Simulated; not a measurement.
# Cs2P6Re, r2SCAN: a self-consistent calculation at fixed positions

Program: an electronic-structure code (development build), plane waves with its own PAW datasets. The cell is a known structure type with other elements put in, at an estimated volume. It was generated, and needn't be a real material.

## Input

Lengths are in Å, energies in eV and positions fractional. Keys for the starting density, mixing and convergence are left out.

```yaml
crystal:
  lattice:
    - [0.0, 4.814214, 4.814214]
    - [4.814214, 0.0, 4.814214]
    - [4.814214, 4.814214, 0.0]
  atoms:
    - { symbol: Cs, position: [0.25, 0.25, 0.25] }
    - { symbol: Cs, position: [0.75, 0.75, 0.75] }
    - { symbol: P, position: [0.7698, 0.2302, 0.2302] }
    - { symbol: P, position: [0.2302, 0.7698, 0.2302] }
    - { symbol: P, position: [0.2302, 0.7698, 0.7698] }
    - { symbol: P, position: [0.7698, 0.2302, 0.7698] }
    - { symbol: P, position: [0.2302, 0.2302, 0.7698] }
    - { symbol: P, position: [0.7698, 0.7698, 0.2302] }
    - { symbol: Re, position: [0.0, 0.0, 0.0] }
kpoints:
  mp_grid: { grid: [3, 3, 3], shift: [0.0, 0.0, 0.0] }
magnetization:
  spin_polarized: false
scf:
  occupations: { method: fermi_dirac }
  lower_state_search: "off"
hamiltonian:
  pseudopotentials: { kind: paw }
  xc: r2scan
basis:
  ecutwfc: 500
```

## Result

- Free energy: -26801.4646 eV per cell, -2977.9405 eV per atom (its zero depends on the PAW datasets)
- Energy extrapolated to zero smearing: -26801.3804 eV per cell
- Valence electrons: 63
- k-points at the start of the run: 4
- Spin: not polarised

Electrons near each atom are the smooth valence density's integral over a sphere (radii in Å: Cs 1.40, P 1.39, Re 1.40). The spheres may overlap, only waves up to 11 Å⁻¹ are summed, and the values aren't ionic charges.

| Atom | Electrons |
|---|---|
| Cs 1 | 6.74 |
| Cs 2 | 6.74 |
| P 3 | 4.42 |
| P 4 | 4.42 |
| P 5 | 4.42 |
| P 6 | 4.42 |
| P 7 | 4.42 |
| P 8 | 4.42 |
| Re 9 | 14.72 |

Long-wave Fourier components of the smooth valence density, as its integral over the cell times exp(-iG·r), in electrons:

| h k l | d, Å | Re | Im |
|---|---|---|---|
| 0 1 0 | 5.559 | 15.1 | 0.00 |
| 1 0 0 | 5.559 | 15.1 | 0.00 |
| 1 1 1 | 5.559 | 15.1 | 0.00 |
| 0 0 1 | 5.559 | 15.1 | 0.00 |
| 0 1 1 | 4.814 | 7.32 | 0.00 |
| 1 0 1 | 4.814 | 7.32 | 0.00 |
| 1 1 0 | 4.814 | 7.32 | 0.00 |
| 1 -1 0 | 3.404 | 12.7 | 0.00 |
| 1 2 1 | 3.404 | 12.7 | 0.00 |
| 2 1 1 | 3.404 | 12.7 | 0.00 |
| 0 1 -1 | 3.404 | 12.7 | 0.00 |
| 1 0 -1 | 3.404 | 12.7 | 0.00 |
| 1 1 2 | 3.404 | 12.7 | 0.00 |
| 0 2 1 | 2.903 | 7.53 | 0.00 |

This state isn't known to be the ground state.
